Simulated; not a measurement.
# SmS2Rb, PBE: a self-consistent calculation at fixed positions

Program: an electronic-structure code (development build), plane waves with its own PAW datasets. The cell is strained, with displaced atoms. It was generated, and needn't be a real material.

## Input

Lengths are in Å, energies in eV and positions fractional. Keys for the starting density, mixing and convergence are left out.

```yaml
crystal:
  lattice:
    - [2.051044, 3.675828, -0.061836]
    - [-2.077221, 3.690941, -0.022886]
    - [-0.062977, -2.545634, 7.531878]
  atoms:
    - { symbol: Sm, position: [0.4976, 0.48295, 0.501124] }
    - { symbol: S, position: [0.23085, 0.220048, 0.702155] }
    - { symbol: S, position: [0.769366, 0.769715, 0.306845] }
    - { symbol: Rb, position: [0.99234, 0.992258, 0.00199] }
kpoints:
  mp_grid: { grid: [5, 5, 3], shift: [0.0, 0.0, 0.5] }
magnetization:
  spin_polarized: true
scf:
  occupations: { method: fermi_dirac, width: 0.0158 }
hamiltonian:
  pseudopotentials: { kind: paw }
  xc: pbe
basis:
  ecutwfc: 420
```

## Result

- Free energy: -13322.6615 eV per cell, -3330.6654 eV per atom (its zero depends on the PAW datasets)
- Energy extrapolated to zero smearing: -13322.6604 eV per cell
- Valence electrons: 37
- k-points at the start of the run: 38
- Spin: collinear
- Total spin moment of the cell: about 5.0 μB

Electrons near each atom are the smooth valence density's integral over a sphere (radii in Å: Sm 1.40, S 1.32, Rb 1.40). The spheres may overlap, only waves up to 11 Å⁻¹ are summed, and the values aren't ionic charges. The spin moments are the program's own, from other spheres that don't overlap.

| Atom | Electrons | Spin moment, μB |
|---|---|---|
| Sm 1 | 13.65 | 5.21 |
| S 2 | 5.34 | -0.14 |
| S 3 | 5.36 | -0.13 |
| Rb 4 | 7.48 | -0.01 |

Long-wave Fourier components of the smooth valence density, as its integral over the cell times exp(-iG·r), in electrons:

| h k l | d, Å | Re | Im |
|---|---|---|---|
| 0 0 1 | 7.501 | -9.91 | 0.11 |
| 0 0 2 | 3.751 | 9.85 | 0.05 |
| 1 1 -1 | 3.648 | -4.56 | -0.73 |
| 0 1 0 | 3.570 | -3.76 | -0.79 |
| 1 0 0 | 3.529 | -4.04 | 0.09 |
| 1 1 0 | 3.476 | 8.21 | 1.48 |
| 1 0 -1 | 3.448 | 8.14 | 0.33 |
| 0 1 -1 | 3.434 | 8.04 | 1.02 |
| 1 1 -2 | 3.115 | 18.6 | 2.23 |
| 0 1 1 | 3.047 | 17.9 | 1.05 |
| 1 0 1 | 2.988 | 17.6 | 0.07 |
| 1 0 -2 | 2.845 | -1.89 | 0.18 |
| 1 1 1 | 2.818 | -1.56 | -0.62 |
| 0 1 -2 | 2.810 | -2.01 | -0.51 |

This state isn't known to be the ground state. An open f shell has many self-consistent states, and a run often ends in a higher one.
